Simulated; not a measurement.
# SrO6B2Sb, PBE: a self-consistent calculation at fixed positions

Program: an electronic-structure code (development build), plane waves with its own PAW datasets. The cell is a slab in vacuum. It was generated, and needn't be a real material.

## Input

Lengths are in Å, energies in eV and positions fractional. Keys for the starting density, mixing and convergence are left out.

```yaml
crystal:
  lattice:
    - [5.165895, 0.0, 0.0]
    - [2.329596, 5.652731, 0.0]
    - [0.0, 0.0, 20.48490907]
  atoms:
    - { symbol: Sr, position: [0.907175, 0.016507, 0.41842988] }
    - { symbol: O, position: [0.423629, 0.664622, 0.53248191] }
    - { symbol: O, position: [0.842812, 0.673, 0.4946097] }
    - { symbol: O, position: [0.516827, 0.750291, 0.4149396] }
    - { symbol: O, position: [0.999723, 0.185578, 0.53665223] }
    - { symbol: O, position: [0.573656, 0.184124, 0.56129137] }
    - { symbol: O, position: [0.363292, 0.243116, 0.43964319] }
    - { symbol: B, position: [0.552617, 0.736333, 0.48162982] }
    - { symbol: B, position: [0.84561, 0.123814, 0.5850604] }
    - { symbol: Sb, position: [0.202128, 0.448681, 0.524503] }
kpoints:
  mp_grid: { grid: [4, 3, 1], shift: [0.0, 0.0, 0.0] }
magnetization:
  spin_polarized: false
scf:
  occupations: { method: fermi_dirac, width: 0.1088 }
  lower_state_search: "off"
hamiltonian:
  pseudopotentials: { kind: paw }
  xc: pbe
efield:
  axis: 3
  dipole_correction: true
basis:
  ecutwfc: 420
```

## Result

- Free energy: -13744.0152 eV per cell, -1374.4015 eV per atom (its zero depends on the PAW datasets)
- Energy extrapolated to zero smearing: -13743.9503 eV per cell
- Valence electrons: 67
- k-points at the start of the run: 7
- Spin: not polarised

Electrons near each atom are the smooth valence density's integral over a sphere (radii in Å: Sr 1.40, O 0.95, B 1.15, Sb 1.40). The spheres may overlap, only waves up to 11 Å⁻¹ are summed, and the values aren't ionic charges.

| Atom | Electrons |
|---|---|
| Sr 1 | 7.89 |
| O 2 | 5.82 |
| O 3 | 5.86 |
| O 4 | 5.74 |
| O 5 | 5.74 |
| O 6 | 5.75 |
| O 7 | 5.50 |
| B 8 | 5.02 |
| B 9 | 3.88 |
| Sb 10 | 13.26 |

Long-wave Fourier components of the smooth valence density, as its integral over the cell times exp(-iG·r), in electrons:

| h k l | d, Å | Re | Im |
|---|---|---|---|
| 0 0 1 | 20.485 | -62.4 | -1.98 |
| 0 0 2 | 10.242 | 50.1 | 2.38 |
| 0 0 3 | 6.828 | -33.6 | -0.30 |
| 0 1 0 | 5.653 | -3.70 | -4.40 |
| 0 1 1 | 5.449 | 9.14 | 0.39 |
| 0 1 -1 | 5.449 | 0.53 | 7.67 |
| 0 0 4 | 5.121 | 17.1 | -4.11 |
| 0 1 2 | 4.949 | -15.2 | 3.52 |
| 0 1 -2 | 4.949 | -0.35 | -9.41 |
| 1 0 0 | 4.776 | -2.37 | -4.28 |
| 1 0 1 | 4.651 | 3.05 | 5.75 |
| 1 0 -1 | 4.651 | 0.68 | 3.64 |
| 1 1 0 | 4.617 | -2.71 | 6.75 |
| 1 1 1 | 4.504 | 1.24 | -5.71 |

This state isn't known to be the ground state.
